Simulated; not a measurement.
# Si2O6Ba2Na2, r2SCAN: a self-consistent calculation at fixed positions

Program: an electronic-structure code (development build), plane waves with its own PAW datasets. The cell is a known structure type with other elements put in, at an estimated volume. It was generated, and needn't be a real material.

## Input

Lengths are in Å, energies in eV and positions fractional. Keys for the starting density, mixing and convergence are left out.

```yaml
crystal:
  lattice:
    - [4.987769, 2.901055, 0.0]
    - [4.987769, -2.901055, 0.0]
    - [1.001988, 0.0, -6.362226]
  atoms:
    - { symbol: Si, position: [0.8321, 0.8321, 0.7574] }
    - { symbol: Si, position: [0.1679, 0.1679, 0.2426] }
    - { symbol: O, position: [0.7022, 0.7022, 0.6795] }
    - { symbol: O, position: [0.2978, 0.2978, 0.3205] }
    - { symbol: Ba, position: [0.16655, 0.16655, 0.75665] }
    - { symbol: Ba, position: [0.83345, 0.83345, 0.24335] }
    - { symbol: O, position: [0.6854, 0.1102, 0.7904] }
    - { symbol: O, position: [0.8898, 0.3146, 0.2096] }
    - { symbol: O, position: [0.3146, 0.8898, 0.2096] }
    - { symbol: O, position: [0.1102, 0.6854, 0.7904] }
    - { symbol: Na, position: [0.5, 0.5, 0.0] }
    - { symbol: Na, position: [0.5, 0.5, 0.5] }
kpoints:
  mp_grid: { grid: [4, 4, 3], shift: [0.0, 0.0, 0.5] }
magnetization:
  spin_polarized: false
scf:
  occupations: { method: fermi_dirac, width: 0.0763 }
  lower_state_search: "off"
hamiltonian:
  pseudopotentials: { kind: paw }
  xc: r2scan
basis:
  ecutwfc: 500
```

## Result

- Free energy: -19604.0903 eV per cell, -1633.6742 eV per atom (its zero depends on the PAW datasets)
- Energy extrapolated to zero smearing: -19604.0472 eV per cell
- Valence electrons: 82
- k-points at the start of the run: 17
- Spin: not polarised

Electrons near each atom are the smooth valence density's integral over a sphere (radii in Å: Si 1.40, O 0.95, Ba 1.40, Na 1.40). The spheres may overlap, only waves up to 11 Å⁻¹ are summed, and the values aren't ionic charges.

| Atom | Electrons |
|---|---|
| Si 1 | 9.37 |
| Si 2 | 9.37 |
| O 3 | 5.95 |
| O 4 | 5.95 |
| Ba 5 | 7.40 |
| Ba 6 | 7.40 |
| O 7 | 5.98 |
| O 8 | 5.98 |
| O 9 | 5.98 |
| O 10 | 5.98 |
| Na 11 | 8.30 |
| Na 12 | 8.26 |

Long-wave Fourier components of the smooth valence density, as its integral over the cell times exp(-iG·r), in electrons:

| h k l | d, Å | Re | Im |
|---|---|---|---|
| 0 0 1 | 6.362 | 1.73 | 0.00 |
| 0 1 0 | 5.000 | -5.86 | 0.00 |
| 1 0 0 | 5.000 | -5.86 | 0.00 |
| 1 1 0 | 4.927 | 3.93 | 0.00 |
| 1 1 1 | 4.227 | -3.44 | 0.00 |
| 0 1 1 | 4.091 | -3.46 | 0.00 |
| 1 0 1 | 4.091 | -3.46 | 0.00 |
| 0 1 -1 | 3.789 | 8.49 | 0.00 |
| 1 0 -1 | 3.789 | 8.49 | 0.00 |
| 1 1 -1 | 3.632 | 12.8 | 0.00 |
| 0 0 2 | 3.181 | -18.7 | 0.00 |
| 1 -1 0 | 2.901 | 14.5 | 0.00 |
| 1 1 2 | 2.885 | 5.28 | 0.00 |
| 1 2 0 | 2.858 | -15.5 | 0.00 |

This state isn't known to be the ground state.
